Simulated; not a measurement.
# O12Se8Ir8La8, r2SCAN: a self-consistent calculation at fixed positions

Program: an electronic-structure code (development build), plane waves with its own PAW datasets. The cell is disordered. It was generated, and needn't be a real material.

## Input

Lengths are in Å, energies in eV and positions fractional. Keys for the starting density, mixing and convergence are left out.

```yaml
crystal:
  lattice:
    - [8.659681, 0.623108, -1.608825]
    - [-0.258197, 9.026032, 1.584661]
    - [1.188411, 0.923283, 8.890768]
  atoms:
    - { symbol: O, position: [0.787763, 0.623538, 0.527992] }
    - { symbol: O, position: [0.116987, 0.409971, 0.260784] }
    - { symbol: O, position: [0.236087, 0.668089, 0.733321] }
    - { symbol: O, position: [0.218829, 0.328173, 0.540815] }
    - { symbol: O, position: [0.039088, 0.11454, 0.903878] }
    - { symbol: O, position: [0.62236, 0.562722, 0.439151] }
    - { symbol: O, position: [0.773937, 0.384851, 0.617179] }
    - { symbol: O, position: [0.048361, 0.064563, 0.136793] }
    - { symbol: O, position: [0.494263, 0.00376, 0.45771] }
    - { symbol: O, position: [0.550969, 0.630401, 0.605491] }
    - { symbol: O, position: [0.814288, 0.224806, 0.943612] }
    - { symbol: O, position: [0.575878, 0.565104, 0.813966] }
    - { symbol: Se, position: [0.327871, 0.280825, 0.278799] }
    - { symbol: Se, position: [0.649042, 0.434982, 0.093646] }
    - { symbol: Se, position: [0.067127, 0.874548, 0.87164] }
    - { symbol: Se, position: [0.094505, 0.132353, 0.344981] }
    - { symbol: Se, position: [0.671097, 0.835182, 0.489839] }
    - { symbol: Se, position: [0.372919, 0.801062, 0.556932] }
    - { symbol: Se, position: [0.113928, 0.833002, 0.154997] }
    - { symbol: Se, position: [0.588404, 0.318732, 0.879383] }
    - { symbol: Ir, position: [0.315555, 0.97668, 0.278441] }
    - { symbol: Ir, position: [0.190769, 0.266972, 0.018843] }
    - { symbol: Ir, position: [0.557022, 0.706944, 0.093634] }
    - { symbol: Ir, position: [0.148346, 0.601609, 0.037309] }
    - { symbol: Ir, position: [0.298926, 0.423752, 0.740061] }
    - { symbol: Ir, position: [0.833167, 0.126676, 0.490809] }
    - { symbol: Ir, position: [0.160102, 0.079147, 0.633343] }
    - { symbol: Ir, position: [0.91928, 0.305673, 0.143331] }
    - { symbol: La, position: [0.645562, 0.088833, 0.195208] }
    - { symbol: La, position: [0.515573, 0.241551, 0.577897] }
    - { symbol: La, position: [0.373369, 0.006552, 0.928372] }
    - { symbol: La, position: [0.876691, 0.596496, 0.258024] }
    - { symbol: La, position: [0.726669, 0.901091, 0.800187] }
    - { symbol: La, position: [0.029532, 0.808549, 0.508639] }
    - { symbol: La, position: [0.324476, 0.585234, 0.35539] }
    - { symbol: La, position: [0.880906, 0.532105, 0.821623] }
kpoints:
  mp_grid: { grid: [2, 2, 2], shift: [0.5, 0.5, 0.5] }
magnetization:
  spin_polarized: false
scf:
  occupations: { method: fermi_dirac }
  lower_state_search: "off"
hamiltonian:
  pseudopotentials: { kind: paw }
  xc: r2scan
basis:
  ecutwfc: 500
```

## Result

- Free energy: -196328.5075 eV per cell, -5453.5697 eV per atom (its zero depends on the PAW datasets)
- Energy extrapolated to zero smearing: -196328.0681 eV per cell
- Valence electrons: 424
- k-points at the start of the run: 4
- Spin: not polarised

Electrons near each atom are the smooth valence density's integral over a sphere (radii in Å: O 0.95, Se 1.40, Ir 1.40, La 1.40). The spheres may overlap, only waves up to 11 Å⁻¹ are summed, and the values aren't ionic charges.

| Atom | Electrons |
|---|---|
| O 1 | 5.53 |
| O 2 | 5.56 |
| O 3 | 5.48 |
| O 4 | 5.49 |
| O 5 | 5.37 |
| O 6 | 5.42 |
| O 7 | 5.39 |
| O 8 | 5.52 |
| O 9 | 5.60 |
| O 10 | 5.42 |
| O 11 | 5.46 |
| O 12 | 5.43 |
| Se 13 | 15.13 |
| Se 14 | 15.15 |
| Se 15 | 15.15 |
| Se 16 | 15.30 |
| Se 17 | 15.11 |
| Se 18 | 15.07 |
| Se 19 | 15.27 |
| Se 20 | 15.07 |
| Ir 21 | 15.92 |
| Ir 22 | 15.69 |
| Ir 23 | 15.75 |
| Ir 24 | 15.74 |
| Ir 25 | 15.57 |
| Ir 26 | 15.70 |
| Ir 27 | 15.74 |
| Ir 28 | 15.86 |
| La 29 | 8.18 |
| La 30 | 8.17 |
| La 31 | 8.21 |
| La 32 | 8.15 |
| La 33 | 8.17 |
| La 34 | 8.22 |
| La 35 | 8.19 |
| La 36 | 8.11 |

Long-wave Fourier components of the smooth valence density, as its integral over the cell times exp(-iG·r), in electrons:

| h k l | d, Å | Re | Im |
|---|---|---|---|
| 0 1 0 | 8.831 | 7.01 | -19.1 |
| 1 0 0 | 8.819 | 7.02 | -38.4 |
| 0 0 1 | 8.679 | 4.80 | -25.0 |
| 0 1 1 | 7.236 | -46.0 | -27.7 |
| 1 0 -1 | 6.339 | 35.9 | 9.14 |
| 1 1 0 | 6.313 | 21.8 | -40.0 |
| 1 -1 0 | 6.171 | 29.9 | -9.94 |
| 1 0 1 | 6.043 | 11.2 | -20.8 |
| 1 -1 -1 | 5.653 | -20.5 | -36.6 |
| 1 1 1 | 5.537 | -8.95 | 25.6 |
| 0 1 -1 | 5.497 | -21.4 | -6.64 |
| 1 1 -1 | 4.761 | 46.8 | -12.5 |
| 1 -1 1 | 4.575 | -9.95 | -14.2 |
| 0 2 1 | 4.447 | -20.3 | 30.8 |

This state isn't known to be the ground state.
